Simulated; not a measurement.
# Ge4Yb8, r2SCAN: a self-consistent calculation at fixed positions

Program: an electronic-structure code (development build), plane waves with its own PAW datasets. The cell is strained, with displaced atoms. It was generated, and needn't be a real material.

## Input

Lengths are in Å, energies in eV and positions fractional. Keys for the starting density, mixing and convergence are left out.

```yaml
crystal:
  lattice:
    - [7.386739, -0.149994, 0.002387]
    - [-0.095582, 4.688745, 0.073947]
    - [0.002846, 0.138355, 9.191394]
  atoms:
    - { symbol: Ge, position: [0.248854, 0.240427, 0.399921] }
    - { symbol: Ge, position: [0.257566, 0.743026, 0.886041] }
    - { symbol: Ge, position: [0.766614, 0.259575, 0.100122] }
    - { symbol: Ge, position: [0.767116, 0.734369, 0.593215] }
    - { symbol: Yb, position: [0.031151, 0.238464, 0.67169] }
    - { symbol: Yb, position: [0.474808, 0.736602, 0.183088] }
    - { symbol: Yb, position: [0.502206, 0.222081, 0.802143] }
    - { symbol: Yb, position: [0.972071, 0.76511, 0.3165] }
    - { symbol: Yb, position: [0.174245, 0.268429, 0.078945] }
    - { symbol: Yb, position: [0.346857, 0.694834, 0.582592] }
    - { symbol: Yb, position: [0.640366, 0.242907, 0.427635] }
    - { symbol: Yb, position: [0.835847, 0.750409, 0.947629] }
kpoints:
  mp_grid: { grid: [3, 4, 2], shift: [0.0, 0.5, 0.5] }
magnetization:
  spin_polarized: false
scf:
  occupations: { method: fermi_dirac }
  lower_state_search: standard
hamiltonian:
  pseudopotentials: { kind: paw }
  xc: r2scan
basis:
  ecutwfc: 500
```

## Result

- Free energy: -127666.3051 eV per cell, -10638.8588 eV per atom (its zero depends on the PAW datasets)
- Energy extrapolated to zero smearing: -127666.0519 eV per cell
- Valence electrons: 248
- k-points at the start of the run: 12
- Spin: not polarised

Electrons near each atom are the smooth valence density's integral over a sphere (radii in Å: Ge 1.40, Yb 1.40). The spheres may overlap, only waves up to 11 Å⁻¹ are summed, and the values aren't ionic charges.

| Atom | Electrons |
|---|---|
| Ge 1 | 13.05 |
| Ge 2 | 13.04 |
| Ge 3 | 13.04 |
| Ge 4 | 12.98 |
| Yb 5 | 22.00 |
| Yb 6 | 22.01 |
| Yb 7 | 22.01 |
| Yb 8 | 21.99 |
| Yb 9 | 22.09 |
| Yb 10 | 22.13 |
| Yb 11 | 22.08 |
| Yb 12 | 22.09 |

Long-wave Fourier components of the smooth valence density, as its integral over the cell times exp(-iG·r), in electrons:

| h k l | d, Å | Re | Im |
|---|---|---|---|
| 0 0 1 | 9.188 | -3.11 | -1.72 |
| 1 0 0 | 7.382 | -3.47 | -5.53 |
| 1 0 1 | 5.759 | 13.2 | -2.80 |
| 1 0 -1 | 5.750 | 1.29 | 4.00 |
| 0 1 0 | 4.684 | -4.75 | -0.85 |
| 0 0 2 | 4.594 | 9.21 | -9.68 |
| 0 1 1 | 4.226 | 11.3 | 5.87 |
| 0 1 -1 | 4.122 | -8.33 | 4.39 |
| 1 -1 0 | 4.030 | 10.9 | 3.89 |
| 1 0 2 | 3.903 | -8.65 | 5.66 |
| 1 0 -2 | 3.898 | 18.7 | 12.5 |
| 1 1 0 | 3.884 | -4.03 | 8.62 |
| 1 -1 -1 | 3.726 | 11.7 | 5.42 |
| 2 0 0 | 3.691 | -2.46 | 10.4 |

This state isn't known to be the ground state.
